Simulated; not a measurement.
# F10Rb4As2, RPBE: a self-consistent calculation at fixed positions

Program: an electronic-structure code (development build), plane waves with its own PAW datasets. The cell is disordered. It was generated, and needn't be a real material.

## Input

Lengths are in Å, energies in eV and positions fractional. Keys for the starting density, mixing and convergence are left out.

```yaml
crystal:
  lattice:
    - [5.817476, -0.089488, 1.122733]
    - [-0.519311, 7.981734, 0.402305]
    - [-0.75561, 0.409664, 6.981864]
  atoms:
    - { symbol: F, position: [0.51145, 0.003287, 0.271807] }
    - { symbol: F, position: [0.271037, 0.914817, 0.986868] }
    - { symbol: F, position: [0.163363, 0.659813, 0.641936] }
    - { symbol: F, position: [0.051356, 0.866287, 0.540438] }
    - { symbol: F, position: [0.448865, 0.49395, 0.669554] }
    - { symbol: F, position: [0.20814, 0.979085, 0.328834] }
    - { symbol: F, position: [0.267703, 0.1785, 0.76592] }
    - { symbol: F, position: [0.843539, 0.07552, 0.346822] }
    - { symbol: Rb, position: [0.834202, 0.771286, 0.159055] }
    - { symbol: Rb, position: [0.646075, 0.316266, 0.030101] }
    - { symbol: Rb, position: [0.110852, 0.36995, 0.435616] }
    - { symbol: Rb, position: [0.5746, 0.872466, 0.661768] }
    - { symbol: As, position: [0.331012, 0.635987, 0.048517] }
    - { symbol: As, position: [0.124643, 0.142369, 0.073136] }
    - { symbol: F, position: [0.64201, 0.263123, 0.63164] }
    - { symbol: F, position: [0.939926, 0.595187, 0.831074] }
kpoints:
  mp_grid: { grid: [3, 3, 3], shift: [0.5, 0.0, 0.5] }
magnetization:
  spin_polarized: false
scf:
  occupations: { method: fermi_dirac }
  lower_state_search: "off"
hamiltonian:
  pseudopotentials: { kind: paw }
  xc: rpbe
basis:
  ecutwfc: 420
```

## Result

- Free energy: -30912.8737 eV per cell, -1932.0546 eV per atom (its zero depends on the PAW datasets)
- Energy extrapolated to zero smearing: -30912.6271 eV per cell
- Valence electrons: 136
- k-points at the start of the run: 14
- Spin: not polarised

Electrons near each atom are the smooth valence density's integral over a sphere (radii in Å: F 0.96, Rb 1.40, As 1.40). The spheres may overlap, only waves up to 11 Å⁻¹ are summed, and the values aren't ionic charges.

| Atom | Electrons |
|---|---|
| F 1 | 6.56 |
| F 2 | 6.61 |
| F 3 | 6.48 |
| F 4 | 6.51 |
| F 5 | 6.50 |
| F 6 | 6.53 |
| F 7 | 6.57 |
| F 8 | 6.59 |
| Rb 9 | 7.49 |
| Rb 10 | 7.48 |
| Rb 11 | 7.47 |
| Rb 12 | 7.47 |
| As 13 | 13.51 |
| As 14 | 13.50 |
| F 15 | 6.54 |
| F 16 | 6.56 |

Long-wave Fourier components of the smooth valence density, as its integral over the cell times exp(-iG·r), in electrons:

| h k l | d, Å | Re | Im |
|---|---|---|---|
| 0 1 0 | 7.931 | 13.8 | 2.62 |
| 0 0 1 | 6.959 | 9.56 | -1.16 |
| 1 0 0 | 5.887 | 3.70 | -26.0 |
| 0 1 1 | 5.577 | -7.00 | -19.5 |
| 0 1 -1 | 4.942 | -1.00 | 23.8 |
| 1 -1 0 | 4.918 | -0.69 | -4.14 |
| 1 0 1 | 4.710 | -2.11 | -19.7 |
| 1 1 0 | 4.557 | 11.3 | -1.00 |
| 1 0 -1 | 4.307 | -4.85 | -2.93 |
| 1 1 1 | 4.083 | -6.67 | -18.8 |
| 1 -1 1 | 4.017 | 14.7 | -7.77 |
| 1 -1 -1 | 4.015 | -5.39 | 1.12 |
| 0 2 0 | 3.965 | -0.05 | -12.8 |
| 0 2 1 | 3.640 | -8.85 | -32.3 |

This state isn't known to be the ground state.
